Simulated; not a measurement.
# Sn2Rb4I11Cl, r2SCAN: a self-consistent calculation at fixed positions

Program: an electronic-structure code (development build), plane waves with its own PAW datasets. The cell is a crystal's, with a point defect. It was generated, and needn't be a real material.

## Input

Lengths are in Å, energies in eV and positions fractional. Keys for the starting density, mixing and convergence are left out.

```yaml
crystal:
  lattice:
    - [-6.361179, 11.567152, 5.278895]
    - [6.120192, -0.285051, 5.608009]
    - [5.926511, 5.611927, -0.091371]
  atoms:
    - { symbol: Sn, position: [0.998613, 0.982187, 0.007104] }
    - { symbol: Sn, position: [0.504465, 0.498557, 0.000637] }
    - { symbol: Rb, position: [0.133386, 0.377494, 0.245735] }
    - { symbol: Rb, position: [0.618001, 0.854076, 0.261046] }
    - { symbol: Rb, position: [0.376032, 0.126004, 0.751037] }
    - { symbol: Rb, position: [0.871425, 0.630073, 0.745266] }
    - { symbol: I, position: [0.383713, 0.643365, 0.235341] }
    - { symbol: I, position: [0.882968, 0.118442, 0.246028] }
    - { symbol: Cl, position: [0.119677, 0.875357, 0.24521] }
    - { symbol: I, position: [0.623126, 0.3899, 0.241052] }
    - { symbol: I, position: [0.123281, 0.869301, 0.765138] }
    - { symbol: I, position: [0.635971, 0.369583, 0.7551] }
    - { symbol: I, position: [0.374961, 0.598302, 0.780264] }
    - { symbol: I, position: [0.877352, 0.114673, 0.752342] }
    - { symbol: I, position: [0.122072, 0.368608, 0.75488] }
    - { symbol: I, position: [0.62516, 0.860312, 0.74359] }
    - { symbol: I, position: [0.37121, 0.122184, 0.255117] }
    - { symbol: I, position: [0.877398, 0.631421, 0.240472] }
kpoints:
  mp_grid: { grid: [2, 3, 3], shift: [0.5, 0.0, 0.5] }
magnetization:
  spin_polarized: false
scf:
  occupations: { method: fermi_dirac }
  lower_state_search: "off"
hamiltonian:
  pseudopotentials: { kind: paw }
  xc: r2scan
basis:
  ecutwfc: 500
```

## Result

- Free energy: -109099.3951 eV per cell, -6061.0775 eV per atom (its zero depends on the PAW datasets)
- Energy extrapolated to zero smearing: -109099.3884 eV per cell
- Valence electrons: 258
- k-points at the start of the run: 9
- Spin: not polarised

Electrons near each atom are the smooth valence density's integral over a sphere (radii in Å: Sn 1.40, Rb 1.40, I 1.40, Cl 1.28). The spheres may overlap, only waves up to 11 Å⁻¹ are summed, and the values aren't ionic charges.

| Atom | Electrons |
|---|---|
| Sn 1 | 12.06 |
| Sn 2 | 12.12 |
| Rb 3 | 7.43 |
| Rb 4 | 7.43 |
| Rb 5 | 7.43 |
| Rb 6 | 7.43 |
| I 7 | 15.10 |
| I 8 | 15.09 |
| Cl 9 | 6.15 |
| I 10 | 15.13 |
| I 11 | 15.10 |
| I 12 | 15.09 |
| I 13 | 15.12 |
| I 14 | 15.11 |
| I 15 | 15.09 |
| I 16 | 15.14 |
| I 17 | 15.10 |
| I 18 | 15.15 |

Long-wave Fourier components of the smooth valence density, as its integral over the cell times exp(-iG·r), in electrons:

| h k l | d, Å | Re | Im |
|---|---|---|---|
| 1 0 0 | 13.339 | -5.81 | 7.49 |
| 0 1 1 | 7.115 | -6.23 | 7.22 |
| 1 0 1 | 6.942 | 3.79 | 4.46 |
| 1 -1 0 | 6.939 | 32.1 | 7.06 |
| 0 1 0 | 6.918 | -7.22 | -1.66 |
| 2 0 0 | 6.670 | 26.7 | 8.48 |
| 0 0 1 | 6.653 | 31.8 | 8.10 |
| 1 1 1 | 6.501 | 26.3 | 9.54 |
| 1 -1 -1 | 6.077 | 45.3 | -0.17 |
| 2 0 1 | 5.759 | 62.2 | -2.89 |
| 2 -1 0 | 5.601 | 6.74 | 6.56 |
| 1 1 0 | 5.567 | 44.3 | -1.63 |
| 1 0 -1 | 5.295 | -4.22 | -9.22 |
| 2 1 1 | 5.076 | 7.03 | 8.78 |

This state isn't known to be the ground state.
